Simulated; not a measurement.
# SrLu6GeTe, a composed functional: a self-consistent calculation at fixed positions

Program: an electronic-structure code (development build), plane waves with its own PAW datasets. The cell is disordered. It was generated, and needn't be a real material.

## Input

Lengths are in Å, energies in eV and positions fractional. Keys for the starting density, mixing and convergence are left out.

```yaml
crystal:
  lattice:
    - [6.903098, -0.18294, -0.450446]
    - [-0.973541, 5.86339, -0.488025]
    - [-0.761261, 0.856825, 5.698996]
  atoms:
    - { symbol: Sr, position: [0.245175, 0.561796, 0.239565] }
    - { symbol: Lu, position: [0.048641, 0.988035, 0.287013] }
    - { symbol: Lu, position: [0.657241, 0.570696, 0.78331] }
    - { symbol: Lu, position: [0.490195, 0.059914, 0.545806] }
    - { symbol: Lu, position: [0.799974, 0.368735, 0.28741] }
    - { symbol: Lu, position: [0.381842, 0.177023, 0.005205] }
    - { symbol: Lu, position: [0.09147, 0.622823, 0.697894] }
    - { symbol: Ge, position: [0.875532, 0.986121, 0.674712] }
    - { symbol: Te, position: [0.65478, 0.775993, 0.304553] }
kpoints:
  mp_grid: { grid: [3, 3, 3], shift: [0.5, 0.0, 0.5] }
magnetization:
  spin_polarized: false
scf:
  occupations: { method: fermi_dirac, width: 0.0657 }
  lower_state_search: "off"
hamiltonian:
  pseudopotentials: { kind: paw }
  xc: { exchange: { pbe: 0.89, slater: 0.11 }, correlation: vwn5 }
basis:
  ecutwfc: 420
```

## Result

- Free energy: -103586.3602 eV per cell, -11509.5956 eV per atom (its zero depends on the PAW datasets)
- Energy extrapolated to zero smearing: -103586.2924 eV per cell
- Valence electrons: 190
- k-points at the start of the run: 14
- Spin: not polarised

Electrons near each atom are the smooth valence density's integral over a sphere (radii in Å: Sr 1.40, Lu 1.40, Ge 1.40, Te 1.40). The spheres may overlap, only waves up to 11 Å⁻¹ are summed, and the values aren't ionic charges.

| Atom | Electrons |
|---|---|
| Sr 1 | 8.38 |
| Lu 2 | 23.15 |
| Lu 3 | 23.03 |
| Lu 4 | 23.15 |
| Lu 5 | 23.17 |
| Lu 6 | 23.06 |
| Lu 7 | 23.02 |
| Ge 8 | 13.19 |
| Te 9 | 14.49 |

Long-wave Fourier components of the smooth valence density, as its integral over the cell times exp(-iG·r), in electrons:

| h k l | d, Å | Re | Im |
|---|---|---|---|
| 1 0 0 | 6.684 | -2.77 | 17.1 |
| 0 1 0 | 5.855 | 9.00 | -0.22 |
| 0 0 1 | 5.690 | -21.7 | -4.36 |
| 1 -1 0 | 4.831 | -0.01 | -38.3 |
| 1 0 -1 | 4.796 | -13.1 | -4.69 |
| 0 1 1 | 4.190 | -36.5 | -33.2 |
| 1 1 0 | 4.073 | -11.1 | 0.73 |
| 1 -1 -1 | 4.054 | 18.7 | -8.60 |
| 1 0 1 | 3.982 | -8.28 | -26.7 |
| 0 1 -1 | 3.979 | 4.73 | 3.60 |
| 1 1 -1 | 3.441 | 22.2 | 13.4 |
| 1 -1 1 | 3.397 | 29.6 | -17.4 |
| 2 0 0 | 3.342 | 11.3 | -12.2 |
| 1 1 1 | 3.196 | -30.3 | -23.7 |

This state isn't known to be the ground state.
